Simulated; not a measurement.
# Se2BrCd, r2SCAN: a self-consistent calculation at fixed positions

Program: an electronic-structure code (development build), plane waves with its own PAW datasets. The cell is disordered. It was generated, and needn't be a real material.

## Input

Lengths are in Å, energies in eV and positions fractional. Keys for the starting density, mixing and convergence are left out.

```yaml
crystal:
  lattice:
    - [5.181446, 0.727274, 0.369126]
    - [-0.197857, 4.458009, -0.029531]
    - [0.190243, -0.712684, 5.146873]
  atoms:
    - { symbol: Se, position: [0.311659, 0.638272, 0.294724] }
    - { symbol: Se, position: [0.701363, 0.07118, 0.153227] }
    - { symbol: Br, position: [0.233346, 0.000926, 0.846661] }
    - { symbol: Cd, position: [0.817185, 0.518376, 0.66661] }
kpoints:
  mp_grid: { grid: [4, 4, 4], shift: [0.0, 0.0, 0.0] }
magnetization:
  spin_polarized: false
scf:
  occupations: { method: tetrahedron }
  lower_state_search: "off"
hamiltonian:
  pseudopotentials: { kind: paw }
  xc: r2scan
basis:
  ecutwfc: 500
```

## Result

- Free energy: -22015.3630 eV per cell, -5503.8407 eV per atom (its zero depends on the PAW datasets)
- Valence electrons: 59
- k-points at the start of the run: 36
- Spin: not polarised

Electrons near each atom are the smooth valence density's integral over a sphere (radii in Å: Se 1.40, Br 1.40, Cd 1.40). The spheres may overlap, only waves up to 11 Å⁻¹ are summed, and the values aren't ionic charges.

| Atom | Electrons |
|---|---|
| Se 1 | 14.61 |
| Se 2 | 14.62 |
| Br 3 | 5.95 |
| Cd 4 | 18.36 |

Long-wave Fourier components of the smooth valence density, as its integral over the cell times exp(-iG·r), in electrons:

| h k l | d, Å | Re | Im |
|---|---|---|---|
| 1 0 0 | 5.195 | -1.81 | 10.8 |
| 0 0 1 | 5.118 | -1.56 | -5.52 |
| 0 1 0 | 4.389 | -8.15 | 6.14 |
| 1 0 1 | 3.847 | -13.8 | 14.0 |
| 0 1 -1 | 3.620 | 14.8 | 4.75 |
| 1 1 0 | 3.548 | 5.81 | -0.85 |
| 1 0 -1 | 3.473 | 6.23 | -11.9 |
| 1 -1 0 | 3.187 | -16.7 | 1.79 |
| 0 1 1 | 3.103 | 19.0 | -16.4 |
| 1 1 -1 | 2.994 | -22.6 | 26.2 |
| 1 -1 1 | 2.946 | 28.0 | 14.1 |
| 1 1 1 | 2.843 | 24.8 | -7.15 |
| 2 0 0 | 2.597 | -25.0 | 9.78 |
| 0 0 2 | 2.559 | -18.1 | -12.3 |

This state isn't known to be the ground state.
